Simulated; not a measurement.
# Hf2Pt3, PBEsol: a self-consistent calculation at fixed positions

Program: an electronic-structure code (development build), plane waves with its own PAW datasets. The cell is a crystal's, with a point defect. It was generated, and needn't be a real material.

## Input

Lengths are in Å, energies in eV and positions fractional. Keys for the starting density, mixing and convergence are left out.

```yaml
crystal:
  lattice:
    - [0.010317, 3.702805, 3.740161]
    - [3.656388, 0.008893, 3.741585]
    - [3.663775, 3.711616, 0.001505]
  atoms:
    - { symbol: Hf, position: [0.999004, 0.960038, 0.039456] }
    - { symbol: Hf, position: [0.253098, 0.31323, 0.229934] }
    - { symbol: Pt, position: [0.048844, 0.683819, 0.566503] }
    - { symbol: Pt, position: [0.62564, 0.644025, 0.162344] }
    - { symbol: Pt, position: [0.648875, 0.101177, 0.591406] }
kpoints:
  mp_grid: { grid: [4, 4, 4], shift: [0.5, 0.5, 0.0] }
magnetization:
  spin_polarized: false
scf:
  occupations: { method: fermi_dirac }
  lower_state_search: "off"
hamiltonian:
  pseudopotentials: { kind: paw }
  xc: pbesol
basis:
  ecutwfc: 420
```

## Result

- Free energy: -68346.9443 eV per cell, -13669.3889 eV per atom (its zero depends on the PAW datasets)
- Energy extrapolated to zero smearing: -68346.8782 eV per cell
- Valence electrons: 106
- k-points at the start of the run: 32
- Spin: not polarised

Electrons near each atom are the smooth valence density's integral over a sphere (radii in Å: Hf 1.40, Pt 1.40). The spheres may overlap, only waves up to 11 Å⁻¹ are summed, and the values aren't ionic charges.

| Atom | Electrons |
|---|---|
| Hf 1 | 24.07 |
| Hf 2 | 23.89 |
| Pt 3 | 17.62 |
| Pt 4 | 17.06 |
| Pt 5 | 17.51 |

Long-wave Fourier components of the smooth valence density, as its integral over the cell times exp(-iG·r), in electrons:

| h k l | d, Å | Re | Im |
|---|---|---|---|
| 1 1 1 | 4.279 | 2.52 | -10.4 |
| 0 0 1 | 4.277 | 5.66 | -24.5 |
| 0 1 0 | 4.265 | 9.02 | 1.46 |
| 1 0 0 | 4.263 | 15.6 | -3.79 |
| 1 1 0 | 3.740 | -1.97 | 25.8 |
| 1 0 1 | 3.703 | -6.16 | 1.27 |
| 0 1 1 | 3.655 | 0.70 | 16.3 |
| 2 1 1 | 2.631 | 43.6 | -15.1 |
| 0 1 -1 | 2.631 | 15.5 | -7.08 |
| 1 2 1 | 2.615 | 36.0 | -12.6 |
| 1 0 -1 | 2.613 | 21.1 | -4.65 |
| 1 1 2 | 2.607 | 37.5 | 9.67 |
| 1 -1 0 | 2.595 | 23.7 | -1.20 |
| 2 2 1 | 2.250 | 16.0 | -5.24 |

This state isn't known to be the ground state.
